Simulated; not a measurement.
# GdC2O2, r2SCAN: a self-consistent calculation at fixed positions

Program: an electronic-structure code (development build), plane waves with its own PAW datasets. The system is an isolated atom, molecule or cluster in a periodic box.

## Input

Lengths are in Å, energies in eV and positions fractional. Keys for the starting density, mixing and convergence are left out.

```yaml
crystal:
  lattice:
    - [16.631394, 0.0, 0.0]
    - [0.0, 16.631394, 0.0]
    - [0.0, 0.0, 16.631394]
  atoms:
    - { symbol: Gd, position: [0.5, 0.5, 0.5] }
    - { symbol: C, position: [0.638809535, 0.5, 0.596296411] }
    - { symbol: O, position: [0.695623257, 0.5, 0.635709824] }
    - { symbol: C, position: [0.361190465, 0.5, 0.596296411] }
    - { symbol: O, position: [0.304376743, 0.5, 0.635709824] }
kpoints:
  mp_grid: { grid: [1, 1, 1], shift: [0.0, 0.0, 0.0] }
magnetization:
  spin_polarized: false
scf:
  occupations: { method: fermi_dirac }
  lower_state_search: standard
hamiltonian:
  pseudopotentials: { kind: paw }
  xc: r2scan
basis:
  ecutwfc: 500
```

## Result

- Free energy: -10972.7144 eV per cell, -2194.5429 eV per atom (its zero depends on the PAW datasets)
- Energy extrapolated to zero smearing: -10972.5568 eV per cell
- Valence electrons: 38
- k-points at the start of the run: 1
- Spin: not polarised

Electrons near each atom are the smooth valence density's integral over a sphere (radii in Å: Gd 1.40, C 1.06, O 0.95). The spheres may overlap, only waves up to 11 Å⁻¹ are summed, and the values aren't ionic charges.

| Atom | Electrons |
|---|---|
| Gd 1 | 15.76 |
| C 2 | 4.70 |
| O 3 | 5.98 |
| C 4 | 4.70 |
| O 5 | 5.98 |

Long-wave Fourier components of the smooth valence density, as its integral over the cell times exp(-iG·r), in electrons:

| h k l | d, Å | Re | Im |
|---|---|---|---|
| 0 0 1 | 16.631 | -31.7 | 13.4 |
| 0 1 0 | 16.631 | -37.2 | 0.00 |
| 1 0 0 | 16.631 | -26.5 | 0.00 |
| 0 1 1 | 11.760 | 31.1 | -13.3 |
| 0 1 -1 | 11.760 | 31.1 | 13.3 |
| 1 0 1 | 11.760 | 23.7 | -5.72 |
| 1 0 -1 | 11.760 | 23.7 | 5.72 |
| 1 1 0 | 11.760 | 25.9 | 0.00 |
| 1 -1 0 | 11.760 | 25.9 | 0.00 |
| 1 1 1 | 9.602 | -23.2 | 5.66 |
| 1 1 -1 | 9.602 | -23.2 | -5.66 |
| 1 -1 1 | 9.602 | -23.2 | 5.66 |
| 1 -1 -1 | 9.602 | -23.2 | -5.66 |
| 0 0 2 | 8.316 | 17.2 | -18.3 |

This state isn't known to be the ground state.
